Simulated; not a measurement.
# F, PBE: a self-consistent calculation at fixed positions

Program: an electronic-structure code (development build), plane waves with its own PAW datasets. The system is an isolated atom, molecule or cluster in a periodic box.

## Input

Lengths are in Å, energies in eV and positions fractional. Keys for the starting density, mixing and convergence are left out.

```yaml
crystal:
  lattice:
    - [8.505178, 0.0, 0.0]
    - [0.0, 9.19579, 0.0]
    - [0.0, 0.0, 9.342408]
  atoms:
    - { symbol: F, position: [0.644936, 0.647682, 0.06747] }
kpoints:
  mp_grid: { grid: [1, 1, 1], shift: [0.0, 0.0, 0.0] }
magnetization:
  spin_polarized: false
scf:
  occupations: { method: fermi_dirac }
  lower_state_search: "off"
hamiltonian:
  pseudopotentials: { kind: paw }
  xc: pbe
basis:
  ecutwfc: 420
```

## Result

- Free energy: -804.0299 eV per cell, -804.0299 eV per atom (its zero depends on the PAW datasets)
- Energy extrapolated to zero smearing: -803.8947 eV per cell
- Valence electrons: 7
- k-points at the start of the run: 1
- Spin: not polarised

Electrons near each atom are the smooth valence density's integral over a sphere (radii in Å: F 0.96). The spheres may overlap, only waves up to 11 Å⁻¹ are summed, and the values aren't ionic charges.

| Atom | Electrons |
|---|---|
| F 1 | 6.24 |

Long-wave Fourier components of the smooth valence density, as its integral over the cell times exp(-iG·r), in electrons:

| h k l | d, Å | Re | Im |
|---|---|---|---|
| 0 0 1 | 9.342 | 6.18 | -2.79 |
| 0 1 0 | 9.196 | -4.06 | 5.42 |
| 1 0 0 | 8.505 | -4.13 | 5.32 |
| 0 1 1 | 6.554 | -1.43 | 6.41 |
| 0 1 -1 | 6.554 | -5.75 | 3.17 |
| 1 0 1 | 6.289 | -1.53 | 6.35 |
| 1 0 -1 | 6.289 | -5.77 | 3.05 |
| 1 1 0 | 6.244 | -1.73 | -6.29 |
| 1 -1 0 | 6.244 | 6.52 | 0.11 |
| 1 1 1 | 5.191 | -4.04 | -4.87 |
| 1 1 -1 | 5.191 | 0.98 | -6.25 |
| 1 -1 1 | 5.191 | 5.81 | -2.50 |
| 1 -1 -1 | 5.191 | 5.72 | 2.70 |
| 0 0 2 | 4.671 | 4.09 | -4.63 |

This state isn't known to be the ground state.
